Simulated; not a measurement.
# V2O2Te2, PBE +U: a self-consistent calculation at fixed positions

Program: an electronic-structure code (development build), plane waves with its own PAW datasets. The cell is a known structure type with other elements put in, then strained and with its atoms displaced. It was generated, and needn't be a real material.

## Input

Lengths are in Å, energies in eV and positions fractional. Keys for the starting density, mixing and convergence are left out.

```yaml
crystal:
  lattice:
    - [3.858552, 0.065947, -0.04288]
    - [0.059047, 3.451621, -0.044192]
    - [-0.0957, -0.110153, 8.367354]
  atoms:
    - { symbol: V, position: [0.245319, 0.256236, 0.106404], spin: 2.0 }
    - { symbol: V, position: [0.744281, 0.740358, 0.89452], spin: 2.0 }
    - { symbol: O, position: [0.234523, 0.738431, 0.96574] }
    - { symbol: O, position: [0.746985, 0.253788, 0.027345] }
    - { symbol: Te, position: [0.256906, 0.743395, 0.33399] }
    - { symbol: Te, position: [0.753446, 0.265021, 0.670227] }
kpoints:
  mp_grid: { grid: [5, 5, 2], shift: [0.0, 0.0, 0.5] }
magnetization:
  spin_polarized: true
scf:
  occupations: { method: fermi_dirac, width: 0.03 }
hamiltonian:
  pseudopotentials: { kind: paw }
  xc: pbe
  hubbard:
    projectors: atomic
    sites: [{ species: V, l: d, u_eff: 4.7 }]
    double_counting: amf
basis:
  ecutwfc: 420
```

## Result

- Free energy: -20923.4143 eV per cell, -3487.2357 eV per atom (its zero depends on the PAW datasets)
- Energy extrapolated to zero smearing: -20923.4110 eV per cell
- Valence electrons: 70
- k-points at the start of the run: 25
- Spin: collinear
- Total spin moment of the cell: about 0.0 μB

Electrons near each atom are the smooth valence density's integral over a sphere (radii in Å: V 1.40, O 0.95, Te 1.40). The spheres may overlap, only waves up to 11 Å⁻¹ are summed, and the values aren't ionic charges. The spin moments are the program's own, from other spheres that don't overlap.

| Atom | Electrons | Spin moment, μB |
|---|---|---|
| V 1 | 12.52 | 0.12 |
| V 2 | 12.66 | -0.13 |
| O 3 | 5.74 | 0.00 |
| O 4 | 5.74 | 0.00 |
| Te 5 | 14.16 | 0.01 |
| Te 6 | 14.17 | -0.01 |

Long-wave Fourier components of the smooth valence density, as its integral over the cell times exp(-iG·r), in electrons:

| h k l | d, Å | Re | Im |
|---|---|---|---|
| 0 0 1 | 8.364 | 15.8 | 0.39 |
| 0 0 2 | 4.182 | 2.00 | 0.72 |
| 1 0 0 | 3.856 | 0.10 | 0.03 |
| 1 0 -1 | 3.531 | 28.5 | -0.02 |
| 1 0 1 | 3.473 | -27.3 | 0.67 |
| 0 1 0 | 3.449 | -2.83 | 0.02 |
| 0 1 -1 | 3.218 | -5.17 | 0.37 |
| 0 1 1 | 3.161 | 4.09 | -0.90 |
| 1 0 -2 | 2.866 | -2.63 | 0.64 |
| 1 0 2 | 2.804 | 3.27 | -0.94 |
| 0 0 3 | 2.788 | 17.9 | -0.16 |
| 0 1 -2 | 2.695 | 32.6 | 0.19 |
| 0 1 2 | 2.628 | -31.7 | 0.39 |
| 1 1 0 | 2.615 | 9.65 | -0.94 |

This state isn't known to be the ground state.
